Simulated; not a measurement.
# SnGdPdYbAg2Si2, r2SCAN: a self-consistent calculation at fixed positions

Program: an electronic-structure code (development build), plane waves with its own PAW datasets. The cell is a stack of two films. It was generated, and needn't be a real material.

## Input

Lengths are in Å, energies in eV and positions fractional. Keys for the starting density, mixing and convergence are left out.

```yaml
crystal:
  lattice:
    - [4.632096, -0.067168, 0.043877]
    - [0.067168, -4.52, -0.073688]
    - [0.094687, 0.15902, 9.575391]
  atoms:
    - { symbol: Sn, position: [0.844503, 0.180502, 0.269738] }
    - { symbol: Gd, position: [0.266322, 0.708922, 0.31925] }
    - { symbol: Pd, position: [0.31624, 0.214013, 0.126089] }
    - { symbol: Yb, position: [0.074556, 0.400771, 0.662465] }
    - { symbol: Ag, position: [0.533633, 0.439915, 0.894162] }
    - { symbol: Ag, position: [0.099284, 0.931903, 0.887698] }
    - { symbol: Si, position: [0.572376, 0.964647, 0.758667] }
    - { symbol: Si, position: [0.576006, 0.942712, 0.498136] }
kpoints:
  mp_grid: { grid: [4, 4, 2], shift: [0.5, 0.5, 0.5] }
magnetization:
  spin_polarized: false
scf:
  occupations: { method: fermi_dirac }
  lower_state_search: standard
hamiltonian:
  pseudopotentials: { kind: paw }
  xc: r2scan
basis:
  ecutwfc: 500
```

## Result

- Free energy: -52654.6195 eV per cell, -6581.8274 eV per atom (its zero depends on the PAW datasets)
- Energy extrapolated to zero smearing: -52654.4763 eV per cell
- Valence electrons: 120
- k-points at the start of the run: 16
- Spin: not polarised

Electrons near each atom are the smooth valence density's integral over a sphere (radii in Å: Sn 1.40, Gd 1.40, Pd 1.40, Yb 1.40, Ag 1.40, Si 1.40). The spheres may overlap, only waves up to 11 Å⁻¹ are summed, and the values aren't ionic charges.

| Atom | Electrons |
|---|---|
| Sn 1 | 12.34 |
| Gd 2 | 15.98 |
| Pd 3 | 17.36 |
| Yb 4 | 21.92 |
| Ag 5 | 18.11 |
| Ag 6 | 18.09 |
| Si 7 | 3.30 |
| Si 8 | 3.25 |

Long-wave Fourier components of the smooth valence density, as its integral over the cell times exp(-iG·r), in electrons:

| h k l | d, Å | Re | Im |
|---|---|---|---|
| 0 0 1 | 9.570 | 16.2 | 5.40 |
| 0 0 2 | 4.785 | -22.8 | 12.2 |
| 1 0 0 | 4.630 | 9.43 | -31.2 |
| 0 1 0 | 4.517 | -7.49 | -20.3 |
| 1 0 1 | 4.201 | -16.1 | 5.86 |
| 0 1 -1 | 4.138 | 7.88 | 6.10 |
| 1 0 -1 | 4.135 | -11.1 | -16.5 |
| 0 1 1 | 4.033 | 9.56 | -22.7 |
| 1 0 2 | 3.361 | -19.3 | -7.17 |
| 0 1 -2 | 3.341 | 32.2 | -3.16 |
| 1 0 -2 | 3.294 | -5.87 | 14.0 |
| 1 1 0 | 3.282 | 14.2 | -0.03 |
| 0 1 2 | 3.231 | -24.5 | 13.8 |
| 0 0 3 | 3.190 | 8.13 | 25.6 |

This state isn't known to be the ground state.
